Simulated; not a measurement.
# Lu4Sr3O9, LDA: a self-consistent calculation at fixed positions

Program: an electronic-structure code (development build), plane waves with its own PAW datasets. The cell is a known structure type with other elements put in, then strained and with its atoms displaced. It was generated, and needn't be a real material.

## Input

Lengths are in Å, energies in eV and positions fractional. Keys for the starting density, mixing and convergence are left out.

```yaml
crystal:
  lattice:
    - [2.985508, 5.121498, -0.000989]
    - [-2.921726, 5.084673, 0.018817]
    - [-0.048362, -3.387973, 8.139329]
  atoms:
    - { symbol: Lu, position: [0.434247, 0.445073, 0.30974] }
    - { symbol: Sr, position: [0.997722, 0.001224, 0.99877] }
    - { symbol: Lu, position: [0.869848, 0.860922, 0.598684] }
    - { symbol: Sr, position: [0.176096, 0.166472, 0.526423] }
    - { symbol: Lu, position: [0.728882, 0.733604, 0.1994] }
    - { symbol: Lu, position: [0.322197, 0.3188, 0.951754] }
    - { symbol: Sr, position: [0.583802, 0.58158, 0.759538] }
    - { symbol: O, position: [0.139536, 0.038508, 0.769448] }
    - { symbol: O, position: [0.589293, 0.146233, 0.771704] }
    - { symbol: O, position: [0.030188, 0.598556, 0.767868] }
    - { symbol: O, position: [0.114109, 0.586425, 0.407807] }
    - { symbol: O, position: [0.726021, 0.106397, 0.418962] }
    - { symbol: O, position: [0.594262, 0.721807, 0.414958] }
    - { symbol: O, position: [0.056632, 0.477532, 0.111468] }
    - { symbol: O, position: [0.56763, 0.061878, 0.105767] }
    - { symbol: O, position: [0.483212, 0.571783, 0.112303] }
kpoints:
  mp_grid: { grid: [4, 4, 3], shift: [0.0, 0.5, 0.0] }
magnetization:
  spin_polarized: false
scf:
  occupations: { method: fermi_dirac, width: 0.0948 }
  lower_state_search: "off"
hamiltonian:
  pseudopotentials: { kind: paw }
  xc: lda
basis:
  ecutwfc: 420
```

## Result

- Free energy: -73329.9193 eV per cell, -4583.1200 eV per atom (its zero depends on the PAW datasets)
- Energy extrapolated to zero smearing: -73329.9193 eV per cell
- Valence electrons: 184
- k-points at the start of the run: 24
- Spin: not polarised

Electrons near each atom are the smooth valence density's integral over a sphere (radii in Å: Lu 1.40, Sr 1.40, O 0.95). The spheres may overlap, only waves up to 11 Å⁻¹ are summed, and the values aren't ionic charges.

| Atom | Electrons |
|---|---|
| Lu 1 | 23.49 |
| Sr 2 | 8.08 |
| Lu 3 | 23.36 |
| Sr 4 | 8.04 |
| Lu 5 | 23.76 |
| Lu 6 | 23.55 |
| Sr 7 | 7.99 |
| O 8 | 5.64 |
| O 9 | 5.64 |
| O 10 | 5.65 |
| O 11 | 5.69 |
| O 12 | 5.67 |
| O 13 | 5.70 |
| O 14 | 5.75 |
| O 15 | 5.78 |
| O 16 | 5.80 |

Long-wave Fourier components of the smooth valence density, as its integral over the cell times exp(-iG·r), in electrons:

| h k l | d, Å | Re | Im |
|---|---|---|---|
| 0 0 1 | 8.145 | 3.28 | -15.9 |
| 1 0 0 | 5.026 | -15.2 | 8.62 |
| 1 1 -1 | 4.992 | -13.1 | -7.93 |
| 0 1 0 | 4.986 | -15.4 | 10.1 |
| 1 0 -1 | 4.745 | -24.0 | -48.1 |
| 1 1 0 | 4.715 | -21.5 | 47.8 |
| 0 1 -1 | 4.682 | -24.1 | -49.9 |
| 0 0 2 | 4.072 | -6.74 | -4.53 |
| 1 0 1 | 3.925 | -2.52 | 9.05 |
| 0 1 1 | 3.923 | 0.18 | 7.62 |
| 1 1 -2 | 3.909 | -0.04 | -8.24 |
| 1 0 -2 | 3.549 | -14.5 | 2.29 |
| 1 1 1 | 3.536 | -15.3 | -0.64 |
| 0 1 -2 | 3.510 | -12.5 | 0.30 |

This state isn't known to be the ground state.
